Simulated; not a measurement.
# Au2Se4Cs2, a composed functional: a self-consistent calculation at fixed positions

Program: an electronic-structure code (development build), plane waves with its own PAW datasets. The cell is a known structure type with other elements put in, at an estimated volume, with no exact symmetry. It was generated, and needn't be a real material.

## Input

Lengths are in Å, energies in eV and positions fractional. Keys for the starting density, mixing and convergence are left out.

```yaml
crystal:
  lattice:
    - [8.1167844, -0.00529045, -0.0068198]
    - [-0.00529045, 8.11548917, 0.00502517]
    - [-0.00324662, 0.00239251, 3.86335606]
  atoms:
    - { symbol: Au, position: [0.510241, 0.99945, 0.001563] }
    - { symbol: Au, position: [0.965474, 0.484624, 0.026152] }
    - { symbol: Se, position: [0.351427, 0.214759, 0.503108] }
    - { symbol: Se, position: [0.857971, 0.375943, 0.533263] }
    - { symbol: Se, position: [0.679642, 0.850545, 0.446847] }
    - { symbol: Se, position: [0.230906, 0.657114, 0.433336] }
    - { symbol: Cs, position: [0.040226, 0.029027, 0.063527] }
    - { symbol: Cs, position: [0.494132, 0.529605, 0.921414] }
kpoints:
  mp_grid: { grid: [3, 3, 5], shift: [0.5, 0.5, 0.5] }
magnetization:
  spin_polarized: false
scf:
  occupations: { method: fermi_dirac }
  lower_state_search: "off"
hamiltonian:
  pseudopotentials: { kind: paw }
  xc: { exchange: { pbe: 0.75, slater: 0.25 }, correlation: vwn5 }
basis:
  ecutwfc: 420
```

## Result

- Free energy: -59560.6840 eV per cell, -7445.0855 eV per atom (its zero depends on the PAW datasets)
- Energy extrapolated to zero smearing: -59560.5924 eV per cell
- Valence electrons: 120
- k-points at the start of the run: 23
- Spin: not polarised

Electrons near each atom are the smooth valence density's integral over a sphere (radii in Å: Au 1.40, Se 1.40, Cs 1.40). The spheres may overlap, only waves up to 11 Å⁻¹ are summed, and the values aren't ionic charges.

| Atom | Electrons |
|---|---|
| Au 1 | 17.64 |
| Au 2 | 17.97 |
| Se 3 | 14.82 |
| Se 4 | 15.33 |
| Se 5 | 14.88 |
| Se 6 | 14.82 |
| Cs 7 | 6.72 |
| Cs 8 | 6.79 |

Long-wave Fourier components of the smooth valence density, as its integral over the cell times exp(-iG·r), in electrons:

| h k l | d, Å | Re | Im |
|---|---|---|---|
| 1 0 0 | 8.117 | -4.86 | 0.97 |
| 0 1 0 | 8.116 | -6.75 | -2.15 |
| 1 -1 0 | 5.743 | -30.8 | 6.60 |
| 1 1 0 | 5.735 | -34.5 | -4.19 |
| 2 0 0 | 4.058 | 9.22 | 13.9 |
| 0 2 0 | 4.058 | 17.1 | 7.04 |
| 0 0 1 | 3.863 | -12.3 | -8.42 |
| 2 -1 0 | 3.632 | -26.1 | -7.57 |
| 1 -2 0 | 3.631 | 43.0 | 6.09 |
| 2 1 0 | 3.628 | 33.4 | -31.3 |
| 1 2 0 | 3.628 | -29.2 | 20.0 |
| 1 0 -1 | 3.491 | 5.74 | 6.52 |
| 0 1 1 | 3.490 | 13.8 | -2.19 |
| 0 1 -1 | 3.487 | -2.93 | 3.13 |

This state isn't known to be the ground state.
